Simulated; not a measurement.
# Li4Se8Ga4, r2SCAN: a self-consistent calculation at fixed positions

Program: an electronic-structure code (development build), plane waves with its own PAW datasets. The cell is strained, with displaced atoms. It was generated, and needn't be a real material.

## Input

Lengths are in Å, energies in eV and positions fractional. Keys for the starting density, mixing and convergence are left out.

```yaml
crystal:
  lattice:
    - [6.597119, -0.020619, 0.001319]
    - [-0.024859, 7.992916, -0.017882]
    - [0.001262, -0.014187, 6.300247]
  atoms:
    - { symbol: Li, position: [0.397058, 0.866955, 0.103598] }
    - { symbol: Li, position: [0.594894, 0.113638, 0.617342] }
    - { symbol: Li, position: [0.063685, 0.414083, 0.605636] }
    - { symbol: Li, position: [0.918263, 0.603262, 0.102997] }
    - { symbol: Se, position: [0.924201, 0.632381, 0.500634] }
    - { symbol: Se, position: [0.130524, 0.370991, 0.002697] }
    - { symbol: Se, position: [0.596381, 0.136322, 0.998786] }
    - { symbol: Se, position: [0.364971, 0.849469, 0.544588] }
    - { symbol: Se, position: [0.055191, 0.897898, 0.024207] }
    - { symbol: Se, position: [0.931633, 0.114623, 0.480983] }
    - { symbol: Se, position: [0.412791, 0.39665, 0.438497] }
    - { symbol: Se, position: [0.564106, 0.632201, 0.987722] }
    - { symbol: Ga, position: [0.063848, 0.857372, 0.621136] }
    - { symbol: Ga, position: [0.936298, 0.127894, 0.117443] }
    - { symbol: Ga, position: [0.436449, 0.355831, 0.103322] }
    - { symbol: Ga, position: [0.571363, 0.666294, 0.616548] }
kpoints:
  mp_grid: { grid: [3, 3, 3], shift: [0.5, 0.5, 0.5] }
magnetization:
  spin_polarized: false
scf:
  occupations: { method: fermi_dirac, width: 0.0369 }
  lower_state_search: "off"
hamiltonian:
  pseudopotentials: { kind: paw }
  xc: r2scan
basis:
  ecutwfc: 500
```

## Result

- Free energy: -59817.6100 eV per cell, -3738.6006 eV per atom (its zero depends on the PAW datasets)
- Energy extrapolated to zero smearing: -59817.6100 eV per cell
- Valence electrons: 192
- k-points at the start of the run: 14
- Spin: not polarised

Electrons near each atom are the smooth valence density's integral over a sphere (radii in Å: Li 1.40, Se 1.40, Ga 1.40). The spheres may overlap, only waves up to 11 Å⁻¹ are summed, and the values aren't ionic charges.

| Atom | Electrons |
|---|---|
| Li 1 | 2.98 |
| Li 2 | 2.83 |
| Li 3 | 3.16 |
| Li 4 | 2.91 |
| Se 5 | 15.38 |
| Se 6 | 15.39 |
| Se 7 | 15.36 |
| Se 8 | 15.72 |
| Se 9 | 15.41 |
| Se 10 | 15.23 |
| Se 11 | 15.30 |
| Se 12 | 15.22 |
| Ga 13 | 12.76 |
| Ga 14 | 12.62 |
| Ga 15 | 12.95 |
| Ga 16 | 12.45 |

Long-wave Fourier components of the smooth valence density, as the integral over the cell of the density times exp(-iG·r), in electrons:

| h k l | d, Å | Re | Im |
|---|---|---|---|
| 0 1 0 | 7.993 | 1.15 | 4.22 |
| 1 0 0 | 6.597 | 3.01 | -6.80 |
| 0 0 1 | 6.300 | 2.53 | -3.23 |
| 1 -1 0 | 5.104 | 28.7 | 4.22 |
| 1 1 0 | 5.072 | 29.1 | 5.63 |
| 0 1 -1 | 4.959 | 28.1 | -30.7 |
| 0 1 1 | 4.937 | -24.0 | -24.5 |
| 1 0 1 | 4.557 | -8.15 | -1.07 |
| 1 0 -1 | 4.555 | -6.28 | 4.95 |
| 0 2 0 | 3.996 | -8.60 | -0.66 |
| 1 -1 1 | 3.972 | 10.7 | -1.35 |
| 1 -1 -1 | 3.959 | 3.82 | 18.5 |
| 1 1 -1 | 3.956 | -16.2 | 16.0 |
| 1 1 1 | 3.946 | 10.5 | 5.38 |

This state isn't known to be the ground state.
